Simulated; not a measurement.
# AlO, r2SCAN: a self-consistent calculation at fixed positions

Program: an electronic-structure code (development build), plane waves with its own PAW datasets. The cell is disordered. It was generated, and needn't be a real material.

## Input

Lengths are in Å, energies in eV and positions fractional. Keys for the starting density, mixing and convergence are left out.

```yaml
crystal:
  lattice:
    - [2.429781, -0.151094, -0.356169]
    - [-0.062893, 3.617887, -0.748819]
    - [0.042865, -0.431304, 2.772069]
  atoms:
    - { symbol: Al, position: [0.757819, 0.41285, 0.615293] }
    - { symbol: O, position: [0.167522, 0.858942, 0.364009] }
kpoints:
  mp_grid: { grid: [7, 5, 7], shift: [0.5, 0.5, 0.5] }
magnetization:
  spin_polarized: false
scf:
  occupations: { method: fermi_dirac, width: 0.0198 }
  lower_state_search: "off"
hamiltonian:
  pseudopotentials: { kind: paw }
  xc: r2scan
basis:
  ecutwfc: 500
```

## Result

- Free energy: -1107.6441 eV per cell, -553.8220 eV per atom (its zero depends on the PAW datasets)
- Energy extrapolated to zero smearing: -1107.6435 eV per cell
- Valence electrons: 9
- k-points at the start of the run: 123
- Spin: not polarised

Electrons near each atom are the smooth valence density's integral over a sphere (radii in Å: Al 1.40, O 0.95). The spheres may overlap, only waves up to 11 Å⁻¹ are summed, and the values aren't ionic charges.

| Atom | Electrons |
|---|---|
| Al 1 | 2.07 |
| O 2 | 5.58 |

Long-wave Fourier components of the smooth valence density, as its integral over the cell times exp(-iG·r), in electrons:

| h k l | d, Å | Re | Im |
|---|---|---|---|
| 0 1 0 | 3.444 | 2.45 | 3.38 |
| 0 0 1 | 2.600 | -2.76 | -2.93 |
| 0 1 -1 | 2.565 | -3.94 | 0.01 |
| 1 0 0 | 2.432 | 1.89 | -3.33 |
| 1 -1 0 | 2.083 | -1.06 | -2.83 |
| 1 0 -1 | 1.920 | 0.80 | 2.73 |
| 1 1 0 | 1.902 | 2.61 | -0.30 |
| 1 1 -1 | 1.831 | -1.17 | 2.12 |
| 0 1 1 | 1.789 | 0.34 | -2.43 |
| 0 2 -1 | 1.755 | -1.47 | -1.83 |
| 0 2 0 | 1.722 | -0.52 | 2.30 |
| 1 -1 1 | 1.705 | -1.19 | 1.93 |
| 1 0 1 | 1.660 | -1.99 | 0.53 |
| 1 -1 -1 | 1.556 | 1.79 | 0.52 |

This state isn't known to be the ground state.
